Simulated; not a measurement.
# Ag2La2Sb4, PBE: a self-consistent calculation at fixed positions

Program: an electronic-structure code (development build), plane waves with its own PAW datasets. The cell is strained, with displaced atoms. It was generated, and needn't be a real material.

## Input

Lengths are in Å, energies in eV and positions fractional. Keys for the starting density, mixing and convergence are left out.

```yaml
crystal:
  lattice:
    - [4.399797, 0.014003, 0.003479]
    - [0.014003, 4.349266, 0.002134]
    - [0.00861, 0.00528, 10.795588]
  atoms:
    - { symbol: Ag, position: [0.745131, 0.195077, 0.999767] }
    - { symbol: Ag, position: [0.300262, 0.69331, 0.985827] }
    - { symbol: La, position: [0.277983, 0.246103, 0.770768] }
    - { symbol: La, position: [0.799114, 0.732015, 0.223316] }
    - { symbol: Sb, position: [0.266827, 0.30071, 0.340355] }
    - { symbol: Sb, position: [0.755344, 0.711483, 0.673285] }
    - { symbol: Sb, position: [0.719949, 0.245057, 0.48708] }
    - { symbol: Sb, position: [0.262441, 0.733534, 0.51122] }
kpoints:
  mp_grid: { grid: [4, 4, 2], shift: [0.5, 0.0, 0.5] }
magnetization:
  spin_polarized: false
scf:
  occupations: { method: fermi_dirac }
  lower_state_search: "off"
hamiltonian:
  pseudopotentials: { kind: paw }
  xc: pbe
basis:
  ecutwfc: 420
```

## Result

- Free energy: -53617.3139 eV per cell, -6702.1642 eV per atom (its zero depends on the PAW datasets)
- Energy extrapolated to zero smearing: -53617.2201 eV per cell
- Valence electrons: 120
- k-points at the start of the run: 16
- Spin: not polarised

Electrons near each atom are the smooth valence density's integral over a sphere (radii in Å: Ag 1.40, La 1.40, Sb 1.40). The spheres may overlap, only waves up to 11 Å⁻¹ are summed, and the values aren't ionic charges.

| Atom | Electrons |
|---|---|
| Ag 1 | 18.00 |
| Ag 2 | 18.00 |
| La 3 | 8.25 |
| La 4 | 8.22 |
| Sb 5 | 13.46 |
| Sb 6 | 13.33 |
| Sb 7 | 13.36 |
| Sb 8 | 13.35 |

Long-wave Fourier components of the smooth valence density, as its integral over the cell times exp(-iG·r), in electrons:

| h k l | d, Å | Re | Im |
|---|---|---|---|
| 0 0 1 | 10.796 | -3.08 | 2.19 |
| 0 0 2 | 5.398 | 30.3 | 3.77 |
| 1 0 0 | 4.400 | -8.31 | 0.44 |
| 0 1 0 | 4.349 | -7.88 | 0.07 |
| 1 0 1 | 4.077 | -6.13 | 0.02 |
| 1 0 -1 | 4.072 | 2.92 | 3.80 |
| 0 1 1 | 4.035 | -5.70 | 1.62 |
| 0 1 -1 | 4.033 | 12.9 | -0.03 |
| 0 0 3 | 3.599 | 23.9 | 0.58 |
| 1 0 2 | 3.413 | 11.4 | -3.32 |
| 1 0 -2 | 3.408 | -26.4 | 2.31 |
| 0 1 2 | 3.388 | 21.9 | -2.93 |
| 0 1 -2 | 3.385 | -17.1 | -0.34 |
| 1 1 0 | 3.103 | 17.4 | 10.8 |

This state isn't known to be the ground state.
